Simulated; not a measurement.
# HoN, BLYP with spin-orbit coupling: a self-consistent calculation at fixed positions

Program: an electronic-structure code (development build), plane waves with its own PAW datasets. The cell is a known structure type with other elements put in, at an estimated volume. It was generated, and needn't be a real material.

## Input

Lengths are in Å, energies in eV and positions fractional. Keys for the starting density, mixing and convergence are left out.

```yaml
crystal:
  lattice:
    - [0.0, 2.409531, 2.409531]
    - [2.409531, 0.0, 2.409531]
    - [2.409531, 2.409531, 0.0]
  atoms:
    - { symbol: Ho, position: [0.0, 0.0, 0.0], spin: 4, spin_axis: [0.70711, 0.70711, 0.0] }
    - { symbol: "N", position: [0.5, 0.5, 0.5] }
kpoints:
  mp_grid: { grid: [6, 6, 6], shift: [0.0, 0.0, 0.0] }
magnetization:
  noncollinear: true
  spin_orbit: true
scf:
  occupations: { method: fermi_dirac }
hamiltonian:
  pseudopotentials: { kind: paw_fr }
  xc: blyp
basis:
  ecutwfc: 420
```

## Result

- Free energy: -11743.3923 eV per cell, -5871.6962 eV per atom (its zero depends on the PAW datasets)
- Energy extrapolated to zero smearing: -11743.3810 eV per cell
- Valence electrons: 26
- k-points at the start of the run: 46
- Spin: spinor wavefunctions
- Total spin moment of the cell: about (2.7, 2.7, 0.0) μB

Electrons near each atom are the smooth valence density's integral over a sphere (radii in Å: Ho 1.40, N 1.02). The spheres may overlap, only waves up to 11 Å⁻¹ are summed, and the values aren't ionic charges. The spin moments are the program's own, under a smooth weight round each atom that overlaps its neighbours', so an atom can show some of a neighbour's spin and they needn't add up to the total.

| Atom | Electrons | Spin moment (x, y, z), μB |
|---|---|---|
| Ho 1 | 19.05 | 2.57, 2.57, 0.00 |
| N 2 | 4.90 | 0.10, 0.10, 0.00 |

Long-wave Fourier components of the smooth valence density, as its integral over the cell times exp(-iG·r), in electrons:

| h k l | d, Å | Re | Im |
|---|---|---|---|
| 0 0 1 | 2.782 | 9.46 | 0.00 |
| 0 1 0 | 2.782 | 9.46 | 0.00 |
| 1 0 0 | 2.782 | 9.46 | 0.00 |
| 1 1 1 | 2.782 | 9.46 | 0.00 |
| 0 1 1 | 2.409 | 14.2 | 0.00 |
| 1 0 1 | 2.409 | 14.2 | 0.00 |
| 1 1 0 | 2.409 | 14.2 | 0.00 |
| 0 1 -1 | 1.704 | 8.84 | 0.00 |
| 1 0 -1 | 1.704 | 8.84 | 0.00 |
| 1 1 2 | 1.704 | 8.84 | 0.00 |
| 1 2 1 | 1.704 | 8.84 | 0.00 |
| 1 -1 0 | 1.704 | 8.83 | 0.00 |
| 2 1 1 | 1.704 | 8.84 | 0.00 |
| 0 1 2 | 1.453 | 4.67 | 0.00 |

This state isn't known to be the ground state. An open f shell has many self-consistent states, and a run often ends in a higher one.
